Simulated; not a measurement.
# CoNbSn, HSE06: a self-consistent calculation at fixed positions

Program: an electronic-structure code (development build), plane waves with its own PAW datasets. The cell is strained, with displaced atoms. It was generated, and needn't be a real material.

## Input

Lengths are in Å, energies in eV and positions fractional. Keys for the starting density, mixing and convergence are left out.

```yaml
crystal:
  lattice:
    - [-0.018329, 3.020547, 3.016492]
    - [3.002042, -0.021917, 3.020081]
    - [2.987134, 3.009227, -0.007009]
  atoms:
    - { symbol: Co, position: [0.470443, 0.484491, 0.602324] }
    - { symbol: Nb, position: [0.927001, 0.962964, 0.056689] }
    - { symbol: Sn, position: [0.24412, 0.246984, 0.296869] }
kpoints:
  mp_grid: { grid: [3, 3, 3], shift: [0, 0, 0] }
magnetization:
  spin_polarized: false
scf:
  occupations: { method: fermi_dirac }
hamiltonian:
  pseudopotentials: { kind: paw }
  xc: hse06
basis:
  ecutwfc: 420
```

## Result

The hybrid ran on the mesh above. Its free energy and density were then corrected to a 5×5×5 mesh, by adding the change that a PBE run showed between the two meshes.

- Free energy: -15703.1607 eV per cell, -5234.3869 eV per atom (its zero depends on the PAW datasets)
- Valence electrons: 44
- k-points at the start of the run: 14
- Spin: not polarised

Electrons near each atom are the smooth valence density's integral over a sphere (radii in Å: Co 1.39, Nb 1.40, Sn 1.40). The spheres may overlap, only waves up to 11 Å⁻¹ are summed, and the values aren't ionic charges.

| Atom | Electrons |
|---|---|
| Co 1 | 16.81 |
| Nb 2 | 11.40 |
| Sn 3 | 12.97 |

Long-wave Fourier components of the smooth valence density, as the integral over the cell of the density times exp(-iG·r), in electrons:

| h k l | d, Å | Re | Im |
|---|---|---|---|
| 0 1 0 | 3.499 | -5.78 | -8.70 |
| 1 0 0 | 3.494 | -6.08 | -8.20 |
| 0 0 1 | 3.476 | -6.21 | -3.28 |
| 1 1 1 | 3.466 | -3.15 | 16.3 |
| 1 0 1 | 3.026 | 10.1 | -2.82 |
| 1 1 0 | 3.022 | 9.14 | 7.45 |
| 0 1 1 | 3.004 | 9.58 | -5.18 |
| 1 -1 0 | 2.143 | 19.8 | 1.91 |
| 0 1 -1 | 2.142 | 16.3 | 10.9 |
| 2 1 1 | 2.134 | 18.5 | 0.09 |
| 1 0 -1 | 2.131 | 15.0 | 12.3 |
| 1 2 1 | 2.129 | 18.8 | -1.59 |
| 1 1 2 | 2.120 | 14.4 | -11.4 |
| 1 -1 1 | 1.830 | -5.73 | -0.14 |

This state isn't known to be the ground state. Spin polarisation was switched off, and a magnetic state may lie much lower.
